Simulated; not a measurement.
# Cu2Sb2, PBE +U: a self-consistent calculation at fixed positions

Program: an electronic-structure code (development build), plane waves with its own PAW datasets. The cell is a known structure type with other elements put in, at an estimated volume. It was generated, and needn't be a real material.

## Input

Lengths are in Å, energies in eV and positions fractional. Keys for the starting density, mixing and convergence are left out.

```yaml
crystal:
  lattice:
    - [5.32891455, 2.66445727, 2.66445727]
    - [2.66445727, 5.32891455, 2.66445727]
    - [2.66445727, 2.66445727, 5.32891455]
  atoms:
    - { symbol: Cu, position: [0.0, 0.0, 0.0], spin: 2.0 }
    - { symbol: Cu, position: [0.5, 0.5, 0.5], spin: 2.0 }
    - { symbol: Sb, position: [0.25, 0.25, 0.25] }
    - { symbol: Sb, position: [0.75, 0.75, 0.75] }
kpoints:
  mp_grid: { grid: [6, 6, 6], shift: [0.5, 0.5, 0.5] }
magnetization:
  spin_polarized: true
scf:
  occupations: { method: fermi_dirac, width: 0.0372 }
hamiltonian:
  pseudopotentials: { kind: paw }
  xc: pbe
  hubbard:
    projectors: all-electron-ortho-atomic
    sites: [{ species: Cu, l: d, u_eff: 4.19 }]
basis:
  ecutwfc: 420
```

## Result

- Free energy: -26217.6303 eV per cell, -6554.4076 eV per atom (its zero depends on the PAW datasets)
- Energy extrapolated to zero smearing: -26217.6255 eV per cell
- Valence electrons: 68
- k-points at the start of the run: 28
- Spin: collinear, with every site's spin moment under 0.01 μB

Electrons near each atom are the smooth valence density's integral over a sphere (radii in Å: Cu 1.40, Sb 1.40). The spheres may overlap, only waves up to 11 Å⁻¹ are summed, and the values aren't ionic charges.

| Atom | Electrons |
|---|---|
| Cu 1 | 18.75 |
| Cu 2 | 18.75 |
| Sb 3 | 13.15 |
| Sb 4 | 13.15 |

Long-wave Fourier components of the smooth valence density, as its integral over the cell times exp(-iG·r), in electrons:

| h k l | d, Å | Re | Im |
|---|---|---|---|
| 0 1 1 | 3.077 | 11.5 | 0.00 |
| 1 0 1 | 3.077 | 11.5 | 0.00 |
| 1 1 0 | 3.077 | 11.5 | 0.00 |
| 2 2 2 | 3.077 | 11.5 | 0.00 |
| 1 1 2 | 2.664 | 43.4 | 0.00 |
| 1 2 1 | 2.664 | 43.4 | 0.00 |
| 2 1 1 | 2.664 | 43.4 | 0.00 |
| 0 1 -1 | 1.884 | 32.5 | 0.00 |
| 1 0 -1 | 1.884 | 32.5 | 0.00 |
| 1 -1 0 | 1.884 | 32.5 | 0.00 |
| 2 3 3 | 1.884 | 32.6 | 0.00 |
| 3 2 3 | 1.884 | 32.6 | 0.00 |
| 3 3 2 | 1.884 | 32.6 | 0.00 |
| 0 0 2 | 1.607 | 9.86 | 0.00 |

This state isn't known to be the ground state.
